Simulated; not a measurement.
# TeCe2O2, PBE +U: a self-consistent calculation at fixed positions

Program: an electronic-structure code (development build), plane waves with its own PAW datasets. The cell is strained, with displaced atoms. It was generated, and needn't be a real material.

## Input

Lengths are in Å, energies in eV and positions fractional. Keys for the starting density, mixing and convergence are left out.

```yaml
crystal:
  lattice:
    - [-0.036721, 4.053926, -0.048749]
    - [4.084702, -0.036721, -0.003288]
    - [2.029204, 2.085918, -6.414142]
  atoms:
    - { symbol: Te, position: [0.058643, 0.000685, 0.985399] }
    - { symbol: Ce, position: [0.372628, 0.379712, 0.309025], spin: 1, spin_axis: [0.22744, 0.63852, -0.73523] }
    - { symbol: Ce, position: [0.644065, 0.627301, 0.669106], spin: 1, spin_axis: [-0.30094, 0.20958, 0.93033] }
    - { symbol: O, position: [0.258872, 0.759464, 0.508616] }
    - { symbol: O, position: [0.727072, 0.254522, 0.518504] }
kpoints:
  mp_grid: { grid: [5, 5, 3], shift: [0.0, 0.5, 0.5] }
magnetization:
  noncollinear: true
  spin_orbit: false
scf:
  occupations: { method: fermi_dirac }
hamiltonian:
  pseudopotentials: { kind: paw }
  xc: pbe
  hubbard:
    sites: [{ species: Ce, l: f, u_eff: 3.08 }]
    projectors: all-electron-ortho-atomic
basis:
  ecutwfc: 420
```

## Result

- Free energy: -21273.6358 eV per cell, -4254.7272 eV per atom (its zero depends on the PAW datasets)
- Energy extrapolated to zero smearing: -21273.6355 eV per cell
- Valence electrons: 52
- k-points at the start of the run: 75
- Spin: spinor wavefunctions
- Total spin moment of the cell: about (-0.5, -0.4, 1.6) μB

Electrons near each atom are the smooth valence density's integral over a sphere (radii in Å: Te 1.40, Ce 1.40, O 0.95). The spheres may overlap, only waves up to 11 Å⁻¹ are summed, and the values aren't ionic charges. The spin moments are the program's own, under a smooth weight round each atom that overlaps its neighbours', so an atom can show some of a neighbour's spin and they needn't add up to the total.

| Atom | Electrons | Spin moment (x, y, z), μB |
|---|---|---|
| Te 1 | 14.22 | 0.00, 0.00, -0.01 |
| Ce 2 | 9.33 | -0.21, -0.59, 0.66 |
| Ce 3 | 9.62 | -0.26, 0.20, 0.83 |
| O 4 | 5.74 | -0.01, 0.00, 0.02 |
| O 5 | 5.77 | -0.01, 0.00, 0.03 |

Eigenvalues of the Hubbard occupation matrices (spin and orbital together):

- Ce 2 4f: 0.01 0.01 0.01 0.01 0.01 0.01 0.01 0.01 0.01 0.02 0.02 0.02 0.03 0.99
- Ce 3 4f: 0.01 0.01 0.01 0.01 0.01 0.01 0.02 0.02 0.02 0.03 0.03 0.03 0.03 0.98

Long-wave Fourier components of the smooth valence density, as the integral over the cell of the density times exp(-iG·r), in electrons:

| h k l | d, Å | Re | Im |
|---|---|---|---|
| 0 0 1 | 6.387 | -5.34 | 1.77 |
| 0 1 1 | 3.892 | 7.32 | 0.71 |
| 1 0 1 | 3.890 | 6.54 | -3.34 |
| 0 1 0 | 3.888 | 2.34 | 0.22 |
| 1 0 0 | 3.836 | 1.13 | -3.68 |
| 0 0 2 | 3.193 | 12.6 | -0.73 |
| 1 0 2 | 2.971 | 18.0 | -0.94 |
| 0 1 2 | 2.950 | 17.6 | 2.76 |
| 0 1 -1 | 2.945 | 17.3 | -1.64 |
| 1 -1 0 | 2.903 | 8.40 | -4.29 |
| 1 0 -1 | 2.901 | 17.8 | -4.91 |
| 1 1 1 | 2.851 | 7.74 | -1.77 |
| 1 -1 1 | 2.659 | 13.7 | -2.27 |
| 1 -1 -1 | 2.627 | 11.9 | -1.87 |

This state isn't known to be the ground state. An open f shell has many self-consistent states, and a run often ends in a higher one.
